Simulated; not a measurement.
# Lu2Si2Au2, r2SCAN: a self-consistent calculation at fixed positions

Program: an electronic-structure code (development build), plane waves with its own PAW datasets. The cell is strained, with displaced atoms. It was generated, and needn't be a real material.

## Input

Lengths are in Å, energies in eV and positions fractional. Keys for the starting density, mixing and convergence are left out.

```yaml
crystal:
  lattice:
    - [2.155367, 3.673343, 0.062992]
    - [-2.107672, 3.645807, 0.016226]
    - [0.078375, 0.076649, 7.018504]
  atoms:
    - { symbol: Lu, position: [0.993905, 0.992373, 0.997762] }
    - { symbol: Lu, position: [0.011961, 0.992391, 0.502447] }
    - { symbol: Si, position: [0.315107, 0.347184, 0.294125] }
    - { symbol: Si, position: [0.341109, 0.326302, 0.704458] }
    - { symbol: Au, position: [0.65574, 0.670543, 0.22305] }
    - { symbol: Au, position: [0.660709, 0.661243, 0.776775] }
kpoints:
  mp_grid: { grid: [5, 5, 3], shift: [0.5, 0.5, 0.0] }
magnetization:
  spin_polarized: false
scf:
  occupations: { method: gaussian, width: 0.0705 }
  lower_state_search: "off"
hamiltonian:
  pseudopotentials: { kind: paw }
  xc: r2scan
basis:
  ecutwfc: 500
```

## Result

- Free energy: -57097.3427 eV per cell, -9516.2238 eV per atom (its zero depends on the PAW datasets)
- Energy extrapolated to zero smearing: -57097.3411 eV per cell
- Valence electrons: 96
- k-points at the start of the run: 38
- Spin: not polarised

Electrons near each atom are the smooth valence density's integral over a sphere (radii in Å: Lu 1.40, Si 1.40, Au 1.40). The spheres may overlap, only waves up to 11 Å⁻¹ are summed, and the values aren't ionic charges.

| Atom | Electrons |
|---|---|
| Lu 1 | 22.91 |
| Lu 2 | 23.01 |
| Si 3 | 3.61 |
| Si 4 | 3.62 |
| Au 5 | 18.19 |
| Au 6 | 18.20 |

Long-wave Fourier components of the smooth valence density, as the integral over the cell of the density times exp(-iG·r), in electrons:

| h k l | d, Å | Re | Im |
|---|---|---|---|
| 0 0 1 | 7.016 | 4.00 | 0.67 |
| 1 0 0 | 3.703 | 21.6 | 19.2 |
| 0 1 0 | 3.663 | 22.5 | 22.5 |
| 1 1 0 | 3.659 | 24.0 | -20.3 |
| 0 0 2 | 3.508 | 9.75 | -0.10 |
| 1 0 1 | 3.316 | -2.26 | 7.07 |
| 1 1 1 | 3.273 | -1.45 | -1.56 |
| 0 1 -1 | 3.258 | -2.16 | 4.28 |
| 0 1 1 | 3.236 | -1.30 | 4.35 |
| 1 0 -1 | 3.235 | -1.61 | 5.61 |
| 1 1 -1 | 3.216 | -1.68 | -3.24 |
| 1 0 2 | 2.586 | 41.9 | -15.4 |
| 1 1 2 | 2.560 | 39.8 | 16.8 |
| 0 1 -2 | 2.544 | 40.6 | -13.5 |

This state isn't known to be the ground state.
